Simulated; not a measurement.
# ReTl2Cl6, a composed functional: a self-consistent calculation at fixed positions

Program: an electronic-structure code (development build), plane waves with its own PAW datasets. The cell is a known structure type with other elements put in, then strained and with its atoms displaced. It was generated, and needn't be a real material.

## Input

Lengths are in Å, energies in eV and positions fractional. Keys for the starting density, mixing and convergence are left out.

```yaml
crystal:
  lattice:
    - [-0.007391, 4.77451, 4.80599]
    - [4.830634, -0.05394, 4.85254]
    - [4.762714, 4.75314, 0.01398]
  atoms:
    - { symbol: Re, position: [0.992767, 0.97731, 0.000279] }
    - { symbol: Tl, position: [0.255496, 0.234802, 0.257703] }
    - { symbol: Tl, position: [0.755705, 0.761663, 0.728099] }
    - { symbol: Cl, position: [0.745165, 0.23508, 0.246674] }
    - { symbol: Cl, position: [0.246166, 0.766593, 0.236357] }
    - { symbol: Cl, position: [0.219178, 0.773412, 0.756923] }
    - { symbol: Cl, position: [0.754703, 0.251081, 0.760912] }
    - { symbol: Cl, position: [0.231184, 0.237932, 0.763114] }
    - { symbol: Cl, position: [0.770328, 0.783857, 0.217206] }
kpoints:
  mp_grid: { grid: [3, 3, 3], shift: [0.5, 0.5, 0.0] }
magnetization:
  spin_polarized: false
scf:
  occupations: { method: fermi_dirac, width: 0.0197 }
  lower_state_search: "off"
hamiltonian:
  pseudopotentials: { kind: paw }
  xc: { exchange: { rpbe: 0.4, pbe: 0.6 }, correlation: pbe }
basis:
  ecutwfc: 420
```

## Result

- Free energy: -40264.7842 eV per cell, -4473.8649 eV per atom (its zero depends on the PAW datasets)
- Energy extrapolated to zero smearing: -40264.7776 eV per cell
- Valence electrons: 83
- k-points at the start of the run: 14
- Spin: not polarised

Electrons near each atom are the smooth valence density's integral over a sphere (radii in Å: Re 1.40, Tl 1.40, Cl 1.28). The spheres may overlap, only waves up to 11 Å⁻¹ are summed, and the values aren't ionic charges.

| Atom | Electrons |
|---|---|
| Re 1 | 14.30 |
| Tl 2 | 11.11 |
| Tl 3 | 11.11 |
| Cl 4 | 6.25 |
| Cl 5 | 6.26 |
| Cl 6 | 6.41 |
| Cl 7 | 6.29 |
| Cl 8 | 6.26 |
| Cl 9 | 6.60 |

Long-wave Fourier components of the smooth valence density, as its integral over the cell times exp(-iG·r), in electrons:

| h k l | d, Å | Re | Im |
|---|---|---|---|
| 0 1 0 | 5.612 | 17.5 | 1.40 |
| 1 0 0 | 5.541 | 14.9 | 0.61 |
| 1 1 1 | 5.529 | 15.0 | 2.09 |
| 0 0 1 | 5.508 | 13.2 | 0.03 |
| 1 1 0 | 4.822 | 2.92 | 3.69 |
| 0 1 1 | 4.800 | 2.64 | 0.38 |
| 1 0 1 | 4.790 | 2.63 | 1.93 |
| 1 2 1 | 3.423 | 16.5 | 2.92 |
| 1 -1 0 | 3.417 | 16.7 | -2.66 |
| 0 1 -1 | 3.410 | 16.6 | 2.27 |
| 2 1 1 | 3.387 | 16.3 | 3.98 |
| 1 0 -1 | 3.381 | 16.7 | -1.35 |
| 1 1 2 | 3.364 | 16.2 | 2.93 |
| 1 2 0 | 2.924 | 4.11 | 3.10 |

This state isn't known to be the ground state.
